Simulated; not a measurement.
# Si5C5, a composed functional: a self-consistent calculation at fixed positions

Program: an electronic-structure code (development build), plane waves with its own PAW datasets. The cell is a slab in vacuum. It was generated, and needn't be a real material.

## Input

Lengths are in Å, energies in eV and positions fractional. Keys for the starting density, mixing and convergence are left out.

```yaml
crystal:
  lattice:
    - [3.0425, 0.0, 0.0]
    - [1.592125, -2.77365, 0.0]
    - [0.0, 0.0, 27.112696]
  atoms:
    - { symbol: Si, position: [0.15522, 0.099618, 0.035782] }
    - { symbol: Si, position: [0.438904, 0.464274, 0.132803] }
    - { symbol: Si, position: [0.779936, 0.798209, 0.223581] }
    - { symbol: Si, position: [0.15748, 0.127352, 0.316933] }
    - { symbol: Si, position: [0.544067, 0.470462, 0.410975] }
    - { symbol: C, position: [0.455606, 0.446546, 0.060924] }
    - { symbol: C, position: [0.8245, 0.80857, 0.14999] }
    - { symbol: C, position: [0.172669, 0.099922, 0.243511] }
    - { symbol: C, position: [0.538135, 0.477604, 0.340819] }
    - { symbol: C, position: [0.834843, 0.834556, 0.433128] }
kpoints:
  mp_grid: { grid: [7, 6, 1], shift: [0.5, 0.0, 0.0] }
magnetization:
  spin_polarized: false
scf:
  occupations: { method: gaussian, width: 0.0902 }
  lower_state_search: "off"
hamiltonian:
  pseudopotentials: { kind: paw }
  xc: { exchange: r2scan, correlation: pbe }
basis:
  ecutwfc: 500
```

## Result

- Free energy: -4451.6567 eV per cell, -445.1657 eV per atom (its zero depends on the PAW datasets)
- Energy extrapolated to zero smearing: -4451.6395 eV per cell
- Valence electrons: 40
- k-points at the start of the run: 22
- Spin: not polarised

Electrons near each atom are the smooth valence density's integral over a sphere (radii in Å: Si 1.40, C 1.06). The spheres may overlap, only waves up to 11 Å⁻¹ are summed, and the values aren't ionic charges.

| Atom | Electrons |
|---|---|
| Si 1 | 3.86 |
| Si 2 | 4.57 |
| Si 3 | 4.48 |
| Si 4 | 4.30 |
| Si 5 | 4.39 |
| C 6 | 4.11 |
| C 7 | 4.30 |
| C 8 | 4.28 |
| C 9 | 4.24 |
| C 10 | 3.90 |

Long-wave Fourier components of the smooth valence density, as its integral over the cell times exp(-iG·r), in electrons:

| h k l | d, Å | Re | Im |
|---|---|---|---|
| 0 0 1 | 27.113 | 2.57 | -27.0 |
| 0 0 2 | 13.556 | -2.65 | -0.70 |
| 0 0 3 | 9.038 | 1.97 | -8.58 |
| 0 0 4 | 6.778 | -2.89 | -0.61 |
| 0 0 5 | 5.423 | 2.18 | -4.30 |
| 0 0 6 | 4.519 | -2.63 | -1.42 |
| 0 0 7 | 3.873 | 1.51 | -2.75 |
| 0 0 8 | 3.389 | -2.73 | -1.38 |
| 0 0 9 | 3.013 | 2.50 | -3.32 |
| 0 1 0 | 2.774 | -0.68 | 1.08 |
| 0 1 1 | 2.759 | -0.06 | -1.30 |
| 0 1 -1 | 2.759 | -1.19 | -0.90 |
| 0 1 2 | 2.717 | -1.46 | 0.16 |
| 0 1 -2 | 2.717 | -2.93 | 1.38 |

This state isn't known to be the ground state.
